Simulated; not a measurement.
# Au2FeC6N6, PBE: a self-consistent calculation at fixed positions

Program: an electronic-structure code (development build), plane waves with its own PAW datasets. The cell is disordered. It was generated, and needn't be a real material.

## Input

Lengths are in Å, energies in eV and positions fractional. Keys for the starting density, mixing and convergence are left out.

```yaml
crystal:
  lattice:
    - [6.499809, 0.019391, -0.444005]
    - [-0.214946, 6.530705, -0.099988]
    - [0.575599, 0.446577, 7.275505]
  atoms:
    - { symbol: Au, position: [0.194271, 0.261683, 0.84194] }
    - { symbol: Au, position: [0.529808, 0.327805, 0.208619] }
    - { symbol: Fe, position: [0.738698, 0.973785, 0.931196] }
    - { symbol: C, position: [0.41055, 0.927683, 0.650189] }
    - { symbol: C, position: [0.632913, 0.44091, 0.814862] }
    - { symbol: C, position: [0.173168, 0.562002, 0.34618] }
    - { symbol: C, position: [0.851514, 0.299104, 0.564901] }
    - { symbol: C, position: [0.371993, 0.685514, 0.977954] }
    - { symbol: C, position: [0.115781, 0.893722, 0.155456] }
    - { symbol: "N", position: [0.080071, 0.758635, 0.766937] }
    - { symbol: "N", position: [0.8068, 0.014744, 0.349935] }
    - { symbol: "N", position: [0.497576, 0.594945, 0.525306] }
    - { symbol: "N", position: [0.146774, 0.169454, 0.386211] }
    - { symbol: "N", position: [0.915737, 0.549766, 0.024533] }
    - { symbol: "N", position: [0.809253, 0.651563, 0.332566] }
kpoints:
  mp_grid: { grid: [3, 3, 3], shift: [0.0, 0.0, 0.5] }
magnetization:
  spin_polarized: false
scf:
  occupations: { method: fermi_dirac }
  lower_state_search: "off"
hamiltonian:
  pseudopotentials: { kind: paw }
  xc: pbe
basis:
  ecutwfc: 420
```

## Result

- Free energy: -34516.4284 eV per cell, -2301.0952 eV per atom (its zero depends on the PAW datasets)
- Energy extrapolated to zero smearing: -34516.0736 eV per cell
- Valence electrons: 108
- k-points at the start of the run: 14
- Spin: not polarised

Electrons near each atom are the smooth valence density's integral over a sphere (radii in Å: Au 1.40, Fe 1.40, C 1.06, N 1.02). The spheres may overlap, only waves up to 11 Å⁻¹ are summed, and the values aren't ionic charges.

| Atom | Electrons |
|---|---|
| Au 1 | 17.40 |
| Au 2 | 17.39 |
| Fe 3 | 14.59 |
| C 4 | 2.81 |
| C 5 | 2.84 |
| C 6 | 2.79 |
| C 7 | 2.80 |
| C 8 | 2.85 |
| C 9 | 2.81 |
| N 10 | 4.06 |
| N 11 | 4.05 |
| N 12 | 4.07 |
| N 13 | 4.06 |
| N 14 | 4.05 |
| N 15 | 4.04 |

Long-wave Fourier components of the smooth valence density, as its integral over the cell times exp(-iG·r), in electrons:

| h k l | d, Å | Re | Im |
|---|---|---|---|
| 0 0 1 | 7.304 | 18.8 | -0.01 |
| 0 1 0 | 6.526 | -1.60 | -18.0 |
| 1 0 0 | 6.512 | -3.88 | 2.31 |
| 0 1 1 | 4.976 | 4.13 | 4.18 |
| 1 0 1 | 4.890 | 10.8 | 13.6 |
| 1 0 -1 | 4.832 | -10.6 | -7.23 |
| 0 1 -1 | 4.765 | 8.35 | -13.4 |
| 1 -1 0 | 4.679 | 18.4 | 1.37 |
| 1 1 0 | 4.543 | -2.18 | 15.4 |
| 1 -1 -1 | 3.981 | 22.4 | 3.01 |
| 1 1 1 | 3.927 | 3.31 | -0.12 |
| 1 -1 1 | 3.900 | -15.2 | 3.47 |
| 1 1 -1 | 3.793 | -18.8 | 29.5 |
| 0 0 2 | 3.652 | -8.32 | 22.1 |

This state isn't known to be the ground state.
